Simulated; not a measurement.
# Yb4Rh4In4, PBE: a self-consistent calculation at fixed positions

Program: an electronic-structure code (development build), plane waves with its own PAW datasets. The cell matches entry 1534750 of the Crystallography Open Database, at 1.012 times its volume per atom.

## Input

Lengths are in Å, energies in eV and positions fractional. Keys for the starting density, mixing and convergence are left out.

```yaml
crystal:
  lattice:
    - [6.957235, 0.0, 0.0]
    - [0.0, 4.157874, 0.0]
    - [0.0, 0.0, 8.524596]
  atoms:
    - { symbol: Yb, position: [0.03783, 0.25, 0.82389] }
    - { symbol: Yb, position: [0.46217, 0.75, 0.32389] }
    - { symbol: Yb, position: [0.53783, 0.25, 0.67611] }
    - { symbol: Yb, position: [0.96217, 0.75, 0.17611] }
    - { symbol: Rh, position: [0.747, 0.25, 0.36568] }
    - { symbol: Rh, position: [0.753, 0.75, 0.86568] }
    - { symbol: Rh, position: [0.247, 0.25, 0.13432] }
    - { symbol: Rh, position: [0.253, 0.75, 0.63432] }
    - { symbol: In, position: [0.1425, 0.25, 0.441] }
    - { symbol: In, position: [0.3575, 0.75, 0.941] }
    - { symbol: In, position: [0.6425, 0.25, 0.059] }
    - { symbol: In, position: [0.8575, 0.75, 0.559] }
kpoints:
  mp_grid: { grid: [3, 4, 2], shift: [0.0, 0.0, 0.5] }
magnetization:
  spin_polarized: false
scf:
  occupations: { method: fermi_dirac }
  lower_state_search: "off"
hamiltonian:
  pseudopotentials: { kind: paw }
  xc: pbe
basis:
  ecutwfc: 420
```

## Result

- Free energy: -103190.3665 eV per cell, -8599.1972 eV per atom (its zero depends on the PAW datasets)
- Energy extrapolated to zero smearing: -103190.0658 eV per cell
- Valence electrons: 216
- k-points at the start of the run: 6
- Spin: not polarised

Electrons near each atom are the smooth valence density's integral over a sphere (radii in Å: Yb 1.40, Rh 1.40, In 1.40). The spheres may overlap, only waves up to 11 Å⁻¹ are summed, and the values aren't ionic charges.

| Atom | Electrons |
|---|---|
| Yb 1 | 22.09 |
| Yb 2 | 22.09 |
| Yb 3 | 22.09 |
| Yb 4 | 22.09 |
| Rh 5 | 16.33 |
| Rh 6 | 16.33 |
| Rh 7 | 16.33 |
| Rh 8 | 16.33 |
| In 9 | 11.65 |
| In 10 | 11.65 |
| In 11 | 11.65 |
| In 12 | 11.65 |

Long-wave Fourier components of the smooth valence density, as its integral over the cell times exp(-iG·r), in electrons:

| h k l | d, Å | Re | Im |
|---|---|---|---|
| 1 0 1 | 5.390 | 12.1 | 0.00 |
| 1 0 -1 | 5.390 | 12.1 | 0.00 |
| 0 0 2 | 4.262 | -24.3 | 0.00 |
| 0 1 1 | 3.737 | 15.2 | 0.00 |
| 0 1 -1 | 3.737 | -15.2 | 0.00 |
| 1 0 2 | 3.635 | -17.0 | 0.00 |
| 1 0 -2 | 3.635 | 17.0 | 0.00 |
| 2 0 0 | 3.479 | 7.60 | 0.00 |
| 1 1 1 | 3.292 | -14.3 | 0.00 |
| 1 1 -1 | 3.292 | -14.3 | 0.00 |
| 1 -1 1 | 3.292 | 14.3 | 0.00 |
| 1 -1 -1 | 3.292 | 14.3 | 0.00 |
| 2 0 1 | 3.221 | 15.3 | 0.00 |
| 2 0 -1 | 3.221 | -15.3 | 0.00 |

This state isn't known to be the ground state.
